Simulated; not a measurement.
# IrP, r2SCAN: a self-consistent calculation at fixed positions

Program: an electronic-structure code (development build), plane waves with its own PAW datasets. The cell is a known structure type with other elements put in, at an estimated volume. It was generated, and needn't be a real material.

## Input

Lengths are in Å, energies in eV and positions fractional. Keys for the starting density, mixing and convergence are left out.

```yaml
crystal:
  lattice:
    - [0.0, 2.493156, 2.493156]
    - [2.493156, 0.0, 2.493156]
    - [2.493156, 2.493156, 0.0]
  atoms:
    - { symbol: Ir, position: [0.0, 0.0, 0.0] }
    - { symbol: P, position: [0.5, 0.5, 0.5] }
kpoints:
  mp_grid: { grid: [6, 6, 6], shift: [0.0, 0.0, 0.0] }
magnetization:
  spin_polarized: false
scf:
  occupations: { method: fermi_dirac }
  lower_state_search: "off"
hamiltonian:
  pseudopotentials: { kind: paw }
  xc: r2scan
basis:
  ecutwfc: 500
```

## Result

- Free energy: -12707.7038 eV per cell, -6353.8519 eV per atom (its zero depends on the PAW datasets)
- Energy extrapolated to zero smearing: -12707.6833 eV per cell
- Valence electrons: 22
- k-points at the start of the run: 16
- Spin: not polarised

Electrons near each atom are the smooth valence density's integral over a sphere (radii in Å: Ir 1.40, P 1.39). The spheres may overlap, only waves up to 11 Å⁻¹ are summed, and the values aren't ionic charges.

| Atom | Electrons |
|---|---|
| Ir 1 | 16.11 |
| P 2 | 4.85 |

Long-wave Fourier components of the smooth valence density, as its integral over the cell times exp(-iG·r), in electrons:

| h k l | d, Å | Re | Im |
|---|---|---|---|
| 0 0 1 | 2.879 | 8.03 | 0.00 |
| 0 1 0 | 2.879 | 8.03 | 0.00 |
| 1 0 0 | 2.879 | 8.03 | 0.00 |
| 1 1 1 | 2.879 | 8.03 | 0.00 |
| 0 1 1 | 2.493 | 9.04 | 0.00 |
| 1 0 1 | 2.493 | 9.04 | 0.00 |
| 1 1 0 | 2.493 | 9.04 | 0.00 |
| 0 1 -1 | 1.763 | 4.42 | 0.00 |
| 1 0 -1 | 1.763 | 4.42 | 0.00 |
| 1 1 2 | 1.763 | 4.42 | 0.00 |
| 1 2 1 | 1.763 | 4.42 | 0.00 |
| 1 -1 0 | 1.763 | 4.42 | 0.00 |
| 2 1 1 | 1.763 | 4.42 | 0.00 |
| 0 1 2 | 1.503 | 3.08 | 0.00 |

This state isn't known to be the ground state.
